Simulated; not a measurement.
# TlS2F6Bi, PBE0: a self-consistent calculation at fixed positions

Program: an electronic-structure code (development build), plane waves with its own PAW datasets. The cell is a known structure type with other elements put in, then strained and with its atoms displaced. It was generated, and needn't be a real material.

## Input

Lengths are in Å, energies in eV and positions fractional. Keys for the starting density, mixing and convergence are left out.

```yaml
crystal:
  lattice:
    - [-0.00516, 4.489432, 4.414273]
    - [4.541953, 0.028685, 4.380428]
    - [4.527744, 4.441378, 0.042894]
  atoms:
    - { symbol: Tl, position: [0.471726, 0.551501, 0.468558] }
    - { symbol: S, position: [0.263926, 0.241223, 0.219486] }
    - { symbol: S, position: [0.790261, 0.744995, 0.72056] }
    - { symbol: F, position: [0.772416, 0.237731, 0.245427] }
    - { symbol: F, position: [0.213257, 0.790729, 0.247821] }
    - { symbol: F, position: [0.190295, 0.789584, 0.750091] }
    - { symbol: F, position: [0.757962, 0.236723, 0.769623] }
    - { symbol: F, position: [0.211033, 0.214186, 0.786704] }
    - { symbol: F, position: [0.757332, 0.760132, 0.245733] }
    - { symbol: Bi, position: [0.043639, 0.991184, 0.960161] }
kpoints:
  mp_grid: { grid: [2, 2, 2], shift: [0, 0, 0] }
magnetization:
  spin_polarized: false
scf:
  occupations: { method: fermi_dirac, width: 0.0635 }
hamiltonian:
  pseudopotentials: { kind: paw }
  xc: pbe0
basis:
  ecutwfc: 420
```

## Result

The hybrid ran on the mesh above. Its free energy and density were then corrected to a 4×4×4 mesh, by adding the change that a PBE run showed between the two meshes.

- Free energy: -30483.1408 eV per cell, -3048.3141 eV per atom (its zero depends on the PAW datasets)
- Valence electrons: 82
- k-points at the start of the run: 8
- Spin: not polarised

Electrons near each atom are the smooth valence density's integral over a sphere (radii in Å: Tl 1.40, S 1.32, F 0.96, Bi 1.40). The spheres may overlap, only waves up to 11 Å⁻¹ are summed, and the values aren't ionic charges.

| Atom | Electrons |
|---|---|
| Tl 1 | 10.96 |
| S 2 | 4.75 |
| S 3 | 4.75 |
| F 4 | 6.64 |
| F 5 | 6.76 |
| F 6 | 6.81 |
| F 7 | 6.69 |
| F 8 | 6.95 |
| F 9 | 6.69 |
| Bi 10 | 13.60 |

Long-wave Fourier components of the smooth valence density, as its integral over the cell times exp(-iG·r), in electrons:

| h k l | d, Å | Re | Im |
|---|---|---|---|
| 1 0 0 | 5.176 | 8.84 | -4.18 |
| 1 1 1 | 5.169 | 2.10 | 0.02 |
| 0 1 0 | 5.122 | 8.13 | 3.62 |
| 0 0 1 | 5.101 | 3.98 | 0.70 |
| 0 1 1 | 4.537 | 24.2 | -1.01 |
| 1 0 1 | 4.450 | 23.4 | 4.10 |
| 1 1 0 | 4.375 | 24.4 | -4.20 |
| 1 -1 0 | 3.184 | 10.0 | -4.07 |
| 1 1 2 | 3.170 | 8.67 | 5.56 |
| 1 2 1 | 3.153 | 9.25 | -3.42 |
| 2 1 1 | 3.148 | 9.15 | -1.42 |
| 1 0 -1 | 3.146 | 9.24 | -7.78 |
| 0 1 -1 | 3.093 | 8.98 | -8.52 |
| 1 -1 -1 | 2.728 | -0.61 | -5.28 |

This state isn't known to be the ground state.
